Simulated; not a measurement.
# LuS2Tl, a composed functional: a self-consistent calculation at fixed positions

Program: an electronic-structure code (development build), plane waves with its own PAW datasets. The cell is a known structure type with other elements put in, then strained and with its atoms displaced. It was generated, and needn't be a real material.

## Input

Lengths are in Å, energies in eV and positions fractional. Keys for the starting density, mixing and convergence are left out.

```yaml
crystal:
  lattice:
    - [1.809879, 3.15657, -0.004576]
    - [-1.842321, 3.1753, 0.002034]
    - [-0.001795, -2.113423, 6.966154]
  atoms:
    - { symbol: Lu, position: [0.483155, 0.50447, 0.507004] }
    - { symbol: S, position: [0.23688, 0.217427, 0.692439] }
    - { symbol: S, position: [0.755567, 0.779332, 0.311229] }
    - { symbol: Tl, position: [0.986534, 0.981467, 0.998601] }
kpoints:
  mp_grid: { grid: [6, 6, 3], shift: [0.5, 0.5, 0.5] }
magnetization:
  spin_polarized: false
scf:
  occupations: { method: fermi_dirac, width: 0.0145 }
  lower_state_search: "off"
hamiltonian:
  pseudopotentials: { kind: paw }
  xc: { exchange: r2scan, correlation: pbesol }
basis:
  ecutwfc: 500
```

## Result

- Free energy: -28051.5256 eV per cell, -7012.8814 eV per atom (its zero depends on the PAW datasets)
- Energy extrapolated to zero smearing: -28051.5256 eV per cell
- Valence electrons: 50
- k-points at the start of the run: 54
- Spin: not polarised

Electrons near each atom are the smooth valence density's integral over a sphere (radii in Å: Lu 1.40, S 1.32, Tl 1.40). The spheres may overlap, only waves up to 11 Å⁻¹ are summed, and the values aren't ionic charges.

| Atom | Electrons |
|---|---|
| Lu 1 | 23.30 |
| S 2 | 5.71 |
| S 3 | 5.66 |
| Tl 4 | 11.26 |

Long-wave Fourier components of the smooth valence density, as its integral over the cell times exp(-iG·r), in electrons:

| h k l | d, Å | Re | Im |
|---|---|---|---|
| 0 0 1 | 6.965 | -15.4 | 1.13 |
| 0 0 2 | 3.483 | 21.6 | -1.38 |
| 0 1 0 | 3.143 | -9.25 | 1.35 |
| 1 1 -1 | 3.131 | -9.64 | -0.73 |
| 1 0 0 | 3.113 | -9.92 | -1.25 |
| 0 1 -1 | 3.038 | 18.9 | 0.91 |
| 1 1 0 | 3.029 | 18.8 | 2.57 |
| 1 0 -1 | 3.018 | 18.9 | 2.93 |
| 0 1 1 | 2.718 | 26.1 | -0.39 |
| 1 1 -2 | 2.708 | 26.0 | 4.01 |
| 1 0 1 | 2.693 | 26.2 | 1.61 |
| 0 1 -2 | 2.526 | -7.70 | -0.29 |
| 1 1 1 | 2.522 | -7.59 | 0.70 |
| 1 0 -2 | 2.520 | -7.03 | -2.48 |

This state isn't known to be the ground state.
